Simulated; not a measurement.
# Ni2N4, r2SCAN +U: a self-consistent calculation at fixed positions

Program: an electronic-structure code (development build), plane waves with its own PAW datasets. The cell is a known structure type with other elements put in, then strained and with its atoms displaced. It was generated, and needn't be a real material.

## Input

Lengths are in Å, energies in eV and positions fractional. Keys for the starting density, mixing and convergence are left out.

```yaml
crystal:
  lattice:
    - [4.528573, 0.002321, -0.003938]
    - [0.002321, 4.517173, 0.004434]
    - [-0.002715, 0.003057, 3.131034]
  atoms:
    - { symbol: Ni, position: [0.991601, 0.973352, 0.010441], spin: 2.0 }
    - { symbol: Ni, position: [0.492194, 0.472461, 0.510014], spin: 2.0 }
    - { symbol: "N", position: [0.30184, 0.333911, 0.0281], spin: 0.0 }
    - { symbol: "N", position: [0.203203, 0.832393, 0.522794], spin: 0.0 }
    - { symbol: "N", position: [0.691418, 0.685034, 0.007399], spin: 0.0 }
    - { symbol: "N", position: [0.805899, 0.202912, 0.519647], spin: 0.0 }
kpoints:
  mp_grid: { grid: [4, 4, 6], shift: [0.0, 0.5, 0.5] }
magnetization:
  spin_polarized: true
scf:
  occupations: { method: fermi_dirac }
hamiltonian:
  pseudopotentials: { kind: paw }
  xc: r2scan
  hubbard:
    projectors: all-electron-ortho-atomic
    sites: [{ species: Ni, l: d, u_eff: 3.07 }]
basis:
  ecutwfc: 500
```

## Result

- Free energy: -13217.8542 eV per cell, -2202.9757 eV per atom (its zero depends on the PAW datasets)
- Energy extrapolated to zero smearing: -13217.8310 eV per cell
- Valence electrons: 56
- k-points at the start of the run: 48
- Spin: collinear
- Total spin moment of the cell: about 4.0 μB

Electrons near each atom are the smooth valence density's integral over a sphere (radii in Å: Ni 1.38, N 1.02). The spheres may overlap, only waves up to 11 Å⁻¹ are summed, and the values aren't ionic charges. The spin moments are the program's own, from other spheres that don't overlap.

| Atom | Electrons | Spin moment, μB |
|---|---|---|
| Ni 1 | 18.26 | -0.74 |
| Ni 2 | 18.50 | -0.59 |
| N 3 | 4.59 | 1.02 |
| N 4 | 4.54 | 1.06 |
| N 5 | 4.55 | 1.06 |
| N 6 | 4.55 | 1.05 |

Long-wave Fourier components of the smooth valence density, as its integral over the cell times exp(-iG·r), in electrons:

| h k l | d, Å | Re | Im |
|---|---|---|---|
| 1 0 0 | 4.529 | -0.19 | -0.08 |
| 0 1 0 | 4.517 | -0.46 | -0.23 |
| 1 1 0 | 3.200 | 29.1 | 5.31 |
| 1 -1 0 | 3.196 | 29.2 | -3.17 |
| 0 0 1 | 3.131 | 0.00 | 0.11 |
| 1 0 -1 | 2.578 | 21.3 | 2.45 |
| 0 1 1 | 2.576 | 19.7 | 3.69 |
| 1 0 1 | 2.573 | 20.9 | 0.16 |
| 0 1 -1 | 2.571 | 19.8 | 5.62 |
| 2 0 0 | 2.264 | 15.2 | 2.39 |
| 0 2 0 | 2.259 | 15.4 | 8.75 |
| 1 -1 -1 | 2.240 | 7.98 | 1.78 |
| 1 1 1 | 2.238 | -7.51 | 1.69 |
| 1 1 -1 | 2.238 | -8.18 | -0.20 |

This state isn't known to be the ground state.
